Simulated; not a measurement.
# O6Pb2TeMg, r2SCAN: a self-consistent calculation at fixed positions

Program: an electronic-structure code (development build), plane waves with its own PAW datasets. The cell matches entry 1008898 of the Crystallography Open Database, at 1.009 times its volume per atom.

## Input

Lengths are in Å, energies in eV and positions fractional. Keys for the starting density, mixing and convergence are left out.

```yaml
crystal:
  lattice:
    - [0.0, 4.01048329, 4.01048329]
    - [4.01048329, 0.0, 4.01048329]
    - [4.01048329, 4.01048329, 0.0]
  atoms:
    - { symbol: O, position: [0.7392, 0.2608, 0.2608] }
    - { symbol: O, position: [0.2608, 0.7392, 0.2608] }
    - { symbol: O, position: [0.2608, 0.7392, 0.7392] }
    - { symbol: O, position: [0.7392, 0.2608, 0.7392] }
    - { symbol: O, position: [0.2608, 0.2608, 0.7392] }
    - { symbol: O, position: [0.7392, 0.7392, 0.2608] }
    - { symbol: Pb, position: [0.25, 0.25, 0.25] }
    - { symbol: Pb, position: [0.75, 0.75, 0.75] }
    - { symbol: Te, position: [0.5, 0.5, 0.5] }
    - { symbol: Mg, position: [0.0, 0.0, 0.0] }
kpoints:
  mp_grid: { grid: [4, 4, 4], shift: [0.0, 0.0, 0.0] }
magnetization:
  spin_polarized: false
scf:
  occupations: { method: fermi_dirac }
  lower_state_search: "off"
hamiltonian:
  pseudopotentials: { kind: paw }
  xc: r2scan
basis:
  ecutwfc: 500
```

## Result

- Free energy: -36174.9596 eV per cell, -3617.4960 eV per atom (its zero depends on the PAW datasets)
- Energy extrapolated to zero smearing: -36174.9596 eV per cell
- Valence electrons: 90
- k-points at the start of the run: 8
- Spin: not polarised

Electrons near each atom are the smooth valence density's integral over a sphere (radii in Å: O 0.95, Pb 1.40, Te 1.40, Mg 1.40). The spheres may overlap, only waves up to 11 Å⁻¹ are summed, and the values aren't ionic charges.

| Atom | Electrons |
|---|---|
| O 1 | 5.77 |
| O 2 | 5.77 |
| O 3 | 5.77 |
| O 4 | 5.77 |
| O 5 | 5.77 |
| O 6 | 5.77 |
| Pb 7 | 11.73 |
| Pb 8 | 11.73 |
| Te 9 | 15.40 |
| Mg 10 | 9.48 |

Long-wave Fourier components of the smooth valence density, as its integral over the cell times exp(-iG·r), in electrons:

| h k l | d, Å | Re | Im |
|---|---|---|---|
| 0 0 1 | 4.631 | -5.96 | 0.00 |
| 0 1 0 | 4.631 | -5.96 | 0.00 |
| 1 0 0 | 4.631 | -5.96 | 0.00 |
| 1 1 1 | 4.631 | -5.96 | 0.00 |
| 0 1 1 | 4.011 | 10.7 | 0.00 |
| 1 0 1 | 4.011 | 10.7 | 0.00 |
| 1 1 0 | 4.011 | 10.7 | 0.00 |
| 0 1 -1 | 2.836 | 21.0 | 0.00 |
| 1 0 -1 | 2.836 | 21.0 | 0.00 |
| 1 1 2 | 2.836 | 21.0 | 0.00 |
| 1 -1 0 | 2.836 | 21.0 | 0.00 |
| 1 2 1 | 2.836 | 21.0 | 0.00 |
| 2 1 1 | 2.836 | 21.0 | 0.00 |
| 0 1 2 | 2.418 | -0.59 | 0.00 |

This state isn't known to be the ground state.
